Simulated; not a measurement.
# SF2, r2SCAN: a self-consistent calculation at fixed positions

Program: an electronic-structure code (development build), plane waves with its own PAW datasets. The system is an isolated atom, molecule or cluster in a periodic box.

## Input

Lengths are in Å, energies in eV and positions fractional. Keys for the starting density, mixing and convergence are left out.

```yaml
crystal:
  lattice:
    - [9.921584, 0.0, 0.0]
    - [0.0, 9.581696, 0.0]
    - [0.0, 0.0, 8.784105]
  atoms:
    - { symbol: S, position: [0.433801046, 0.554274262, 0.458963241] }
    - { symbol: F, position: [0.406344521, 0.420758624, 0.541036759] }
    - { symbol: F, position: [0.593655479, 0.579241376, 0.488638053] }
kpoints:
  mp_grid: { grid: [1, 1, 1], shift: [0.0, 0.0, 0.0] }
magnetization:
  spin_polarized: false
scf:
  occupations: { method: fermi_dirac }
  lower_state_search: "off"
hamiltonian:
  pseudopotentials: { kind: paw }
  xc: r2scan
basis:
  ecutwfc: 500
```

## Result

- Free energy: -2522.3803 eV per cell, -840.7934 eV per atom (its zero depends on the PAW datasets)
- Energy extrapolated to zero smearing: -2522.3803 eV per cell
- Valence electrons: 20
- k-points at the start of the run: 1
- Spin: not polarised

Electrons near each atom are the smooth valence density's integral over a sphere (radii in Å: S 1.32, F 0.96). The spheres may overlap, only waves up to 11 Å⁻¹ are summed, and the values aren't ionic charges.

| Atom | Electrons |
|---|---|
| S 1 | 6.92 |
| F 2 | 6.89 |
| F 3 | 6.77 |

Long-wave Fourier components of the smooth valence density, as its integral over the cell times exp(-iG·r), in electrons:

| h k l | d, Å | Re | Im |
|---|---|---|---|
| 1 0 0 | 9.922 | -16.4 | -2.16 |
| 0 1 0 | 9.582 | -17.1 | 1.85 |
| 0 0 1 | 8.784 | -18.5 | -0.09 |
| 1 1 0 | 6.892 | 11.2 | 0.30 |
| 1 -1 0 | 6.892 | 16.9 | 3.39 |
| 1 0 1 | 6.577 | 15.9 | 1.89 |
| 1 0 -1 | 6.577 | 14.4 | 1.61 |
| 0 1 1 | 6.475 | 17.2 | -1.58 |
| 0 1 -1 | 6.475 | 14.4 | -1.85 |
| 1 1 1 | 5.422 | -11.9 | -0.68 |
| 1 1 -1 | 5.422 | -8.46 | 0.55 |
| 1 -1 1 | 5.422 | -15.2 | -2.65 |
| 1 -1 -1 | 5.422 | -16.3 | -3.21 |
| 2 0 0 | 4.961 | 7.69 | 3.17 |

This state isn't known to be the ground state.
